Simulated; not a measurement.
# Ce2O2Br2, PBE +U: a self-consistent calculation at fixed positions

Program: an electronic-structure code (development build), plane waves with its own PAW datasets. The cell is a known structure type with other elements put in, at an estimated volume. It was generated, and needn't be a real material.

## Input

Lengths are in Å, energies in eV and positions fractional. Keys for the starting density, mixing and convergence are left out.

```yaml
crystal:
  lattice:
    - [4.17942324, 0.0, 0.0]
    - [0.0, 4.17942324, 0.0]
    - [0.0, 0.0, 7.0542194]
  atoms:
    - { symbol: Ce, position: [0.0, 0.5, 0.17], spin: 1.0 }
    - { symbol: Ce, position: [0.5, 0.0, 0.83], spin: 1.0 }
    - { symbol: O, position: [0.0, 0.0, 0.0] }
    - { symbol: O, position: [0.5, 0.5, 0.0] }
    - { symbol: Br, position: [0.0, 0.5, 0.63] }
    - { symbol: Br, position: [0.5, 0.0, 0.37] }
kpoints:
  mp_grid: { grid: [4, 4, 3], shift: [0.0, 0.0, 0.0] }
magnetization:
  spin_polarized: true
scf:
  occupations: { method: fermi_dirac }
hamiltonian:
  pseudopotentials: { kind: paw }
  xc: pbe
  hubbard:
    projectors: all-electron-ortho-atomic
    sites:
      - { species: Ce, l: f, u_eff: 6.87 }
      - { species: O, l: p, u_eff: 0.0 }
    v: [{ species: [Ce, O], l: [f, p], v: 0.28, r_cut: 2.891 }]
basis:
  ecutwfc: 420
```

## Result

- Free energy: -19862.9543 eV per cell, -3310.4924 eV per atom (its zero depends on the PAW datasets)
- Energy extrapolated to zero smearing: -19862.9543 eV per cell
- Valence electrons: 50
- k-points at the start of the run: 26 (the crystal's symmetry wasn't imposed)
- Spin: collinear
- Total spin moment of the cell: about 2.0 μB

Electrons near each atom are the smooth valence density's integral over a sphere (radii in Å: Ce 1.40, O 0.95, Br 1.40). The spheres may overlap, only waves up to 11 Å⁻¹ are summed, and the values aren't ionic charges. The spin moments are the program's own, from other spheres that don't overlap.

| Atom | Electrons | Spin moment, μB |
|---|---|---|
| Ce 1 | 9.28 | 0.94 |
| Ce 2 | 9.28 | 0.94 |
| O 3 | 5.69 | -0.01 |
| O 4 | 5.69 | -0.01 |
| Br 5 | 6.16 | -0.01 |
| Br 6 | 6.16 | -0.01 |

Long-wave Fourier components of the smooth valence density, as its integral over the cell times exp(-iG·r), in electrons:

| h k l | d, Å | Re | Im |
|---|---|---|---|
| 0 0 1 | 7.054 | 12.8 | 0.00 |
| 0 1 1 | 3.596 | -0.01 | 4.82 |
| 0 1 -1 | 3.596 | -0.01 | -4.82 |
| 1 0 1 | 3.596 | -0.01 | -4.82 |
| 1 0 -1 | 3.596 | -0.01 | 4.82 |
| 0 0 2 | 3.527 | 3.34 | 0.00 |
| 1 1 0 | 2.955 | -5.55 | 0.00 |
| 1 -1 0 | 2.955 | -5.55 | 0.00 |
| 1 1 1 | 2.726 | 8.07 | 0.00 |
| 1 1 -1 | 2.726 | 8.07 | 0.00 |
| 1 -1 1 | 2.726 | 8.07 | 0.00 |
| 1 -1 -1 | 2.726 | 8.07 | 0.00 |
| 0 1 2 | 2.696 | 0.00 | 11.0 |
| 0 1 -2 | 2.696 | 0.00 | -11.0 |

This state isn't known to be the ground state. An open f shell has many self-consistent states, and a run often ends in a higher one.
